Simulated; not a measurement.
# C2Ni2Si6, a composed functional: a self-consistent calculation at fixed positions

Program: an electronic-structure code (development build), plane waves with its own PAW datasets. The cell is a known structure type with other elements put in, then strained and with its atoms displaced. It was generated, and needn't be a real material.

## Input

Lengths are in Å, energies in eV and positions fractional. Keys for the starting density, mixing and convergence are left out.

```yaml
crystal:
  lattice:
    - [3.614479, 0.033625, -0.027647]
    - [1.717286, -9.637264, 0.008136]
    - [0.027761, 0.008242, -3.521152]
  atoms:
    - { symbol: C, position: [0.368096, 0.332392, 0.516764] }
    - { symbol: C, position: [0.682806, 0.66593, 0.417254] }
    - { symbol: Ni, position: [0.105184, 0.803109, 0.002601] }
    - { symbol: Ni, position: [0.887993, 0.221736, 0.008502] }
    - { symbol: Si, position: [0.040186, 0.867638, 0.511904] }
    - { symbol: Si, position: [0.911913, 0.134481, 0.471088] }
    - { symbol: Si, position: [0.159622, 0.552397, 0.017335] }
    - { symbol: Si, position: [0.771204, 0.435191, 0.052585] }
    - { symbol: Si, position: [0.440006, 0.126181, 0.029168] }
    - { symbol: Si, position: [0.548312, 0.891422, 0.003294] }
kpoints:
  mp_grid: { grid: [5, 2, 5], shift: [0.0, 0.0, 0.5] }
magnetization:
  spin_polarized: false
scf:
  occupations: { method: fermi_dirac, width: 0.0652 }
  lower_state_search: "off"
hamiltonian:
  pseudopotentials: { kind: paw }
  xc:
    exchange: { pbe: { weight: 1.0, kappa: 0.772, mu: 0.2535 } }
    correlation: pbesol
basis:
  ecutwfc: 420
```

## Result

- Free energy: -16062.7558 eV per cell, -1606.2756 eV per atom (its zero depends on the PAW datasets)
- Energy extrapolated to zero smearing: -16062.7252 eV per cell
- Valence electrons: 68
- k-points at the start of the run: 26
- Spin: not polarised

Electrons near each atom are the smooth valence density's integral over a sphere (radii in Å: C 1.06, Ni 1.38, Si 1.40). The spheres may overlap, only waves up to 11 Å⁻¹ are summed, and the values aren't ionic charges.

| Atom | Electrons |
|---|---|
| C 1 | 3.23 |
| C 2 | 3.22 |
| Ni 3 | 19.26 |
| Ni 4 | 19.29 |
| Si 5 | 5.11 |
| Si 6 | 4.82 |
| Si 7 | 3.68 |
| Si 8 | 3.98 |
| Si 9 | 4.46 |
| Si 10 | 4.54 |

Long-wave Fourier components of the smooth valence density, as its integral over the cell times exp(-iG·r), in electrons:

| h k l | d, Å | Re | Im |
|---|---|---|---|
| 0 1 0 | 9.653 | 8.39 | -1.28 |
| 0 2 0 | 4.826 | -27.2 | 4.55 |
| 1 0 0 | 3.564 | 20.9 | 1.54 |
| 1 1 0 | 3.540 | 21.2 | -0.54 |
| 0 0 1 | 3.521 | 27.5 | -3.20 |
| 0 1 -1 | 3.312 | 7.12 | -0.97 |
| 0 1 1 | 3.303 | 7.38 | 0.03 |
| 0 3 0 | 3.218 | -19.1 | 4.77 |
| 1 -1 0 | 3.176 | -8.78 | -2.18 |
| 1 2 0 | 3.126 | -6.50 | 0.67 |
| 0 2 -1 | 2.850 | -17.6 | 2.55 |
| 0 2 1 | 2.838 | -20.5 | 4.46 |
| 1 -2 0 | 2.663 | -25.8 | -4.13 |
| 1 3 0 | 2.614 | -26.4 | 5.82 |

This state isn't known to be the ground state.
